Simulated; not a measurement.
# Cs2CdCl4, PBE: a self-consistent calculation at fixed positions

Program: an electronic-structure code (development build), plane waves with its own PAW datasets. The cell is strained, with displaced atoms. It was generated, and needn't be a real material.

## Input

Lengths are in Å, energies in eV and positions fractional. Keys for the starting density, mixing and convergence are left out.

```yaml
crystal:
  lattice:
    - [0.112082, 5.278678, -0.038909]
    - [5.484516, 0.112082, 0.050836]
    - [2.716729, 2.757812, -8.178966]
  atoms:
    - { symbol: Cs, position: [0.396596, 0.366387, 0.260002] }
    - { symbol: Cs, position: [0.629435, 0.678759, 0.693316] }
    - { symbol: Cd, position: [0.072522, 0.006308, 0.993151] }
    - { symbol: Cl, position: [0.090348, 0.174494, 0.72667] }
    - { symbol: Cl, position: [0.795032, 0.902861, 0.302231] }
    - { symbol: Cl, position: [0.542546, 0.981285, 0.016102] }
    - { symbol: Cl, position: [0.987193, 0.495694, 0.007364] }
kpoints:
  mp_grid: { grid: [4, 4, 3], shift: [0.5, 0.5, 0.0] }
magnetization:
  spin_polarized: false
scf:
  occupations: { method: fermi_dirac }
  lower_state_search: "off"
hamiltonian:
  pseudopotentials: { kind: paw }
  xc: pbe
basis:
  ecutwfc: 420
```

## Result

- Free energy: -23924.6344 eV per cell, -3417.8049 eV per atom (its zero depends on the PAW datasets)
- Energy extrapolated to zero smearing: -23924.6344 eV per cell
- Valence electrons: 66
- k-points at the start of the run: 24
- Spin: not polarised

Electrons near each atom are the smooth valence density's integral over a sphere (radii in Å: Cs 1.40, Cd 1.40, Cl 1.28). The spheres may overlap, only waves up to 11 Å⁻¹ are summed, and the values aren't ionic charges.

| Atom | Electrons |
|---|---|
| Cs 1 | 6.70 |
| Cs 2 | 6.69 |
| Cd 3 | 18.73 |
| Cl 4 | 6.29 |
| Cl 5 | 6.23 |
| Cl 6 | 6.25 |
| Cl 7 | 6.23 |

Long-wave Fourier components of the smooth valence density, as its integral over the cell times exp(-iG·r), in electrons:

| h k l | d, Å | Re | Im |
|---|---|---|---|
| 0 0 1 | 8.183 | 25.5 | -0.39 |
| 0 1 0 | 5.228 | 17.7 | -1.02 |
| 0 1 1 | 5.166 | 14.9 | -1.94 |
| 1 0 1 | 5.043 | 17.0 | -3.06 |
| 1 0 0 | 4.998 | 13.0 | -2.46 |
| 0 0 2 | 4.091 | 8.26 | -0.95 |
| 0 1 -1 | 3.905 | 15.0 | -1.73 |
| 1 1 1 | 3.882 | 23.0 | -6.33 |
| 0 1 2 | 3.829 | 14.7 | 5.38 |
| 1 0 2 | 3.822 | 14.7 | -3.18 |
| 1 0 -1 | 3.763 | 12.5 | -11.2 |
| 1 -1 0 | 3.723 | 20.9 | 1.00 |
| 1 1 0 | 3.511 | 1.42 | -6.77 |
| 1 1 2 | 3.504 | 0.66 | -4.45 |

This state isn't known to be the ground state.
